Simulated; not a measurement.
# YBr6, PBE: a self-consistent calculation at fixed positions

Program: an electronic-structure code (development build), plane waves with its own PAW datasets. The system is an isolated atom, molecule or cluster in a periodic box.

## Input

Lengths are in Å, energies in eV and positions fractional. Keys for the starting density, mixing and convergence are left out.

```yaml
crystal:
  lattice:
    - [11.294399, 0.0, 0.0]
    - [0.0, 13.110765, 0.0]
    - [0.0, 0.0, 12.384492]
  atoms:
    - { symbol: "Y", position: [0.498814293, 0.500302859, 0.50253923], spin: 0.1429 }
    - { symbol: Br, position: [0.665098127, 0.523689987, 0.329715248], spin: 0.1429 }
    - { symbol: Br, position: [0.597173627, 0.297533908, 0.538676614], spin: 0.1429 }
    - { symbol: Br, position: [0.341065987, 0.474264355, 0.670284752], spin: 0.1429 }
    - { symbol: Br, position: [0.40535921, 0.702466092, 0.462214532], spin: 0.1429 }
    - { symbol: Br, position: [0.331188983, 0.409621356, 0.349149907], spin: 0.1429 }
    - { symbol: Br, position: [0.668811017, 0.586311057, 0.644080632], spin: 0.1429 }
kpoints:
  mp_grid: { grid: [1, 1, 1], shift: [0.0, 0.0, 0.0] }
magnetization:
  spin_polarized: true
scf:
  occupations: { method: gaussian, width: 0.0445 }
hamiltonian:
  pseudopotentials: { kind: paw }
  xc: pbe
basis:
  ecutwfc: 420
```

## Result

- Free energy: -20552.0919 eV per cell, -2936.0131 eV per atom (its zero depends on the PAW datasets)
- Energy extrapolated to zero smearing: -20552.0919 eV per cell
- Valence electrons: 53
- k-points at the start of the run: 1
- Spin: collinear
- Total spin moment of the cell: about 3.0 μB

Electrons near each atom are the smooth valence density's integral over a sphere (radii in Å: Y 1.40, Br 1.40). The spheres may overlap, only waves up to 11 Å⁻¹ are summed, and the values aren't ionic charges. The spin moments are the program's own, from other spheres that don't overlap.

| Atom | Electrons | Spin moment, μB |
|---|---|---|
| Y 1 | 8.70 | -0.03 |
| Br 2 | 5.89 | 0.41 |
| Br 3 | 5.87 | 0.43 |
| Br 4 | 5.93 | 0.33 |
| Br 5 | 5.88 | 0.41 |
| Br 6 | 5.87 | 0.43 |
| Br 7 | 5.89 | 0.39 |

Long-wave Fourier components of the smooth valence density, as its integral over the cell times exp(-iG·r), in electrons:

| h k l | d, Å | Re | Im |
|---|---|---|---|
| 0 1 0 | 13.111 | -38.8 | -0.21 |
| 0 0 1 | 12.384 | -37.5 | 0.03 |
| 1 0 0 | 11.294 | -34.3 | 0.14 |
| 0 1 1 | 9.003 | 25.1 | -0.12 |
| 0 1 -1 | 9.003 | 26.5 | 0.07 |
| 1 1 0 | 8.557 | 23.7 | -0.09 |
| 1 -1 0 | 8.557 | 25.0 | -0.22 |
| 1 0 1 | 8.345 | 25.2 | -0.52 |
| 1 0 -1 | 8.345 | 27.4 | 0.03 |
| 1 1 1 | 7.040 | -21.9 | 0.71 |
| 1 1 -1 | 7.040 | -18.1 | -0.18 |
| 1 -1 1 | 7.040 | -16.2 | 0.28 |
| 1 -1 -1 | 7.040 | -14.9 | 0.01 |
| 0 2 0 | 6.555 | 15.5 | 0.24 |

This state isn't known to be the ground state.
